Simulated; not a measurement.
# Zr4Ga2S2, PBE: a self-consistent calculation at fixed positions

Program: an electronic-structure code (development build), plane waves with its own PAW datasets. The cell is a known structure type with other elements put in, then strained and with its atoms displaced. It was generated, and needn't be a real material.

## Input

Lengths are in Å, energies in eV and positions fractional. Keys for the starting density, mixing and convergence are left out.

```yaml
crystal:
  lattice:
    - [1.746928, 3.028757, 0.027729]
    - [-1.716105, 3.010961, 0.005763]
    - [0.078331, 0.068953, 12.268088]
  atoms:
    - { symbol: Zr, position: [0.352369, 0.328995, 0.101745] }
    - { symbol: Zr, position: [0.667249, 0.677442, 0.59712] }
    - { symbol: Zr, position: [0.345413, 0.310657, 0.400418] }
    - { symbol: Zr, position: [0.664242, 0.666592, 0.900465] }
    - { symbol: Ga, position: [0.999205, 0.997287, 0.996785] }
    - { symbol: Ga, position: [0.008968, 0.992239, 0.5012] }
    - { symbol: S, position: [0.674385, 0.650621, 0.251118] }
    - { symbol: S, position: [0.32481, 0.346146, 0.749003] }
kpoints:
  mp_grid: { grid: [6, 6, 2], shift: [0.5, 0.5, 0.5] }
magnetization:
  spin_polarized: false
scf:
  occupations: { method: gaussian, width: 0.0828 }
  lower_state_search: "off"
hamiltonian:
  pseudopotentials: { kind: paw }
  xc: pbe
basis:
  ecutwfc: 420
```

## Result

- Free energy: -26105.4731 eV per cell, -3263.1841 eV per atom (its zero depends on the PAW datasets)
- Energy extrapolated to zero smearing: -26105.4629 eV per cell
- Valence electrons: 86
- k-points at the start of the run: 36
- Spin: not polarised

Electrons near each atom are the smooth valence density's integral over a sphere (radii in Å: Zr 1.40, Ga 1.40, S 1.32). The spheres may overlap, only waves up to 11 Å⁻¹ are summed, and the values aren't ionic charges.

| Atom | Electrons |
|---|---|
| Zr 1 | 10.50 |
| Zr 2 | 10.59 |
| Zr 3 | 10.55 |
| Zr 4 | 10.57 |
| Ga 5 | 13.60 |
| Ga 6 | 13.66 |
| S 7 | 5.49 |
| S 8 | 5.46 |

Long-wave Fourier components of the smooth valence density, as its integral over the cell times exp(-iG·r), in electrons:

| h k l | d, Å | Re | Im |
|---|---|---|---|
| 0 0 1 | 12.267 | -0.27 | 0.08 |
| 0 0 2 | 6.133 | 26.4 | 0.33 |
| 0 0 3 | 4.089 | -0.52 | 1.09 |
| 0 0 4 | 3.067 | 4.67 | 0.45 |
| 1 1 0 | 3.020 | 3.80 | 0.32 |
| 1 0 0 | 3.017 | 2.92 | 0.13 |
| 0 1 0 | 2.991 | 4.67 | 0.32 |
| 1 0 1 | 2.941 | -7.01 | 1.50 |
| 1 1 1 | 2.940 | 8.26 | 0.44 |
| 1 1 -1 | 2.925 | -6.07 | 0.40 |
| 1 0 -1 | 2.919 | 6.64 | -0.24 |
| 0 1 -1 | 2.909 | 7.20 | -0.26 |
| 0 1 1 | 2.902 | -8.57 | -0.17 |
| 1 0 2 | 2.725 | 15.6 | 0.30 |

This state isn't known to be the ground state.
